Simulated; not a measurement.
# Au2Cs2Cl8, LDA: a self-consistent calculation at fixed positions

Program: an electronic-structure code (development build), plane waves with its own PAW datasets. The cell is a known structure type with other elements put in, then strained and with its atoms displaced. It was generated, and needn't be a real material.

## Input

Lengths are in Å, energies in eV and positions fractional. Keys for the starting density, mixing and convergence are left out.

```yaml
crystal:
  lattice:
    - [-0.029671, 5.968718, 0.031668]
    - [6.256135, -3.01568, -0.033961]
    - [2.086012, -0.061792, -9.784568]
  atoms:
    - { symbol: Au, position: [0.997085, 0.488999, 0.500576] }
    - { symbol: Au, position: [0.511485, 0.509292, 0.999313] }
    - { symbol: Cs, position: [0.232265, 0.989319, 0.750833] }
    - { symbol: Cs, position: [0.785795, 0.98932, 0.249927] }
    - { symbol: Cl, position: [0.805993, 0.13318, 0.561611] }
    - { symbol: Cl, position: [0.684622, 0.898083, 0.920796] }
    - { symbol: Cl, position: [0.208783, 0.893073, 0.42037] }
    - { symbol: Cl, position: [0.319661, 0.113683, 0.070058] }
    - { symbol: Cl, position: [0.729738, 0.530045, 0.646316] }
    - { symbol: Cl, position: [0.193888, 0.474936, 0.864509] }
    - { symbol: Cl, position: [0.276231, 0.465992, 0.360646] }
    - { symbol: Cl, position: [0.812545, 0.529456, 0.140224] }
kpoints:
  mp_grid: { grid: [4, 3, 2], shift: [0.5, 0.5, 0.0] }
magnetization:
  spin_polarized: false
scf:
  occupations: { method: fermi_dirac, width: 0.0689 }
  lower_state_search: "off"
hamiltonian:
  pseudopotentials: { kind: paw }
  xc: lda
basis:
  ecutwfc: 420
```

## Result

- Free energy: -45102.8903 eV per cell, -3758.5742 eV per atom (its zero depends on the PAW datasets)
- Energy extrapolated to zero smearing: -45102.8903 eV per cell
- Valence electrons: 112
- k-points at the start of the run: 12
- Spin: not polarised

Electrons near each atom are the smooth valence density's integral over a sphere (radii in Å: Au 1.40, Cs 1.40, Cl 1.28). The spheres may overlap, only waves up to 11 Å⁻¹ are summed, and the values aren't ionic charges.

| Atom | Electrons |
|---|---|
| Au 1 | 18.03 |
| Au 2 | 17.95 |
| Cs 3 | 6.68 |
| Cs 4 | 6.68 |
| Cl 5 | 6.28 |
| Cl 6 | 6.13 |
| Cl 7 | 6.12 |
| Cl 8 | 6.12 |
| Cl 9 | 6.17 |
| Cl 10 | 6.20 |
| Cl 11 | 6.19 |
| Cl 12 | 6.22 |

Long-wave Fourier components of the smooth valence density, as its integral over the cell times exp(-iG·r), in electrons:

| h k l | d, Å | Re | Im |
|---|---|---|---|
| 0 0 1 | 9.778 | 0.24 | -0.15 |
| 0 1 0 | 6.100 | -25.2 | -0.32 |
| 0 1 1 | 5.750 | -0.05 | 2.09 |
| 1 -1 0 | 5.377 | 1.57 | 0.08 |
| 1 0 0 | 5.345 | 3.30 | 1.13 |
| 1 -1 -1 | 4.930 | 31.7 | 0.33 |
| 0 0 2 | 4.889 | 28.5 | 1.39 |
| 1 0 1 | 4.864 | -32.4 | -0.08 |
| 0 1 -1 | 4.745 | 0.35 | 3.08 |
| 1 0 -1 | 4.534 | -34.4 | 1.30 |
| 1 -1 1 | 4.520 | 34.4 | -2.42 |
| 0 1 2 | 4.282 | -33.0 | -1.08 |
| 1 -1 -2 | 3.818 | 14.9 | 1.17 |
| 1 0 2 | 3.767 | 14.9 | 0.31 |

This state isn't known to be the ground state.
